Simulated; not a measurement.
# F6Rb2Th, r2SCAN: a self-consistent calculation at fixed positions

Program: an electronic-structure code (development build), plane waves with its own PAW datasets. The cell matches entry 2310863 of the Crystallography Open Database, at 1.046 times its volume per atom.

## Input

Lengths are in Å, energies in eV and positions fractional. Keys for the starting density, mixing and convergence are left out.

```yaml
crystal:
  lattice:
    - [3.476488, 6.021449, 0.0]
    - [-3.476488, 6.021449, 0.0]
    - [0.0, 0.0, 3.887576]
  atoms:
    - { symbol: F, position: [0.22, 0.78, 0.5] }
    - { symbol: F, position: [0.78, 0.0, 0.5] }
    - { symbol: F, position: [0.0, 0.22, 0.5] }
    - { symbol: Rb, position: [0.3333, 0.3334, 0.5] }
    - { symbol: Rb, position: [0.6667, 0.6666, 0.5] }
    - { symbol: F, position: [0.64, 0.36, 0.0] }
    - { symbol: F, position: [0.36, 0.0, 0.0] }
    - { symbol: F, position: [0.0, 0.64, 0.0] }
    - { symbol: Th, position: [0.0, 0.0, 0.0] }
kpoints:
  mp_grid: { grid: [3, 3, 5], shift: [0.0, 0.0, 0.5] }
magnetization:
  spin_polarized: false
scf:
  occupations: { method: cold, width: 0.0578 }
  lower_state_search: "off"
hamiltonian:
  pseudopotentials: { kind: paw }
  xc: r2scan
basis:
  ecutwfc: 500
```

## Result

- Free energy: -24675.9578 eV per cell, -2741.7731 eV per atom (its zero depends on the PAW datasets)
- Energy extrapolated to zero smearing: -24675.9578 eV per cell
- Valence electrons: 72
- k-points at the start of the run: 12
- Spin: not polarised

Electrons near each atom are the smooth valence density's integral over a sphere (radii in Å: F 0.96, Rb 1.40, Th 1.40). The spheres may overlap, only waves up to 11 Å⁻¹ are summed, and the values aren't ionic charges.

| Atom | Electrons |
|---|---|
| F 1 | 6.74 |
| F 2 | 6.74 |
| F 3 | 6.74 |
| Rb 4 | 7.48 |
| Rb 5 | 7.48 |
| F 6 | 6.70 |
| F 7 | 6.70 |
| F 8 | 6.70 |
| Th 9 | 8.25 |

Long-wave Fourier components of the smooth valence density, as its integral over the cell times exp(-iG·r), in electrons:

| h k l | d, Å | Re | Im |
|---|---|---|---|
| 0 1 0 | 6.021 | 8.59 | 0.00 |
| 1 0 0 | 6.021 | 8.60 | 0.00 |
| 1 1 0 | 6.021 | 8.60 | 0.00 |
| 0 0 1 | 3.888 | -5.32 | 0.00 |
| 1 2 0 | 3.477 | 2.79 | -5.71 |
| 1 -1 0 | 3.477 | 2.79 | -5.71 |
| 2 1 0 | 3.477 | 2.79 | 5.71 |
| 0 1 1 | 3.266 | -0.50 | 0.00 |
| 0 1 -1 | 3.266 | -0.50 | 0.00 |
| 1 0 1 | 3.266 | -0.50 | 0.00 |
| 1 0 -1 | 3.266 | -0.50 | 0.00 |
| 1 1 1 | 3.266 | -0.50 | 0.00 |
| 1 1 -1 | 3.266 | -0.50 | 0.00 |
| 0 2 0 | 3.011 | -1.65 | 0.00 |

This state isn't known to be the ground state.
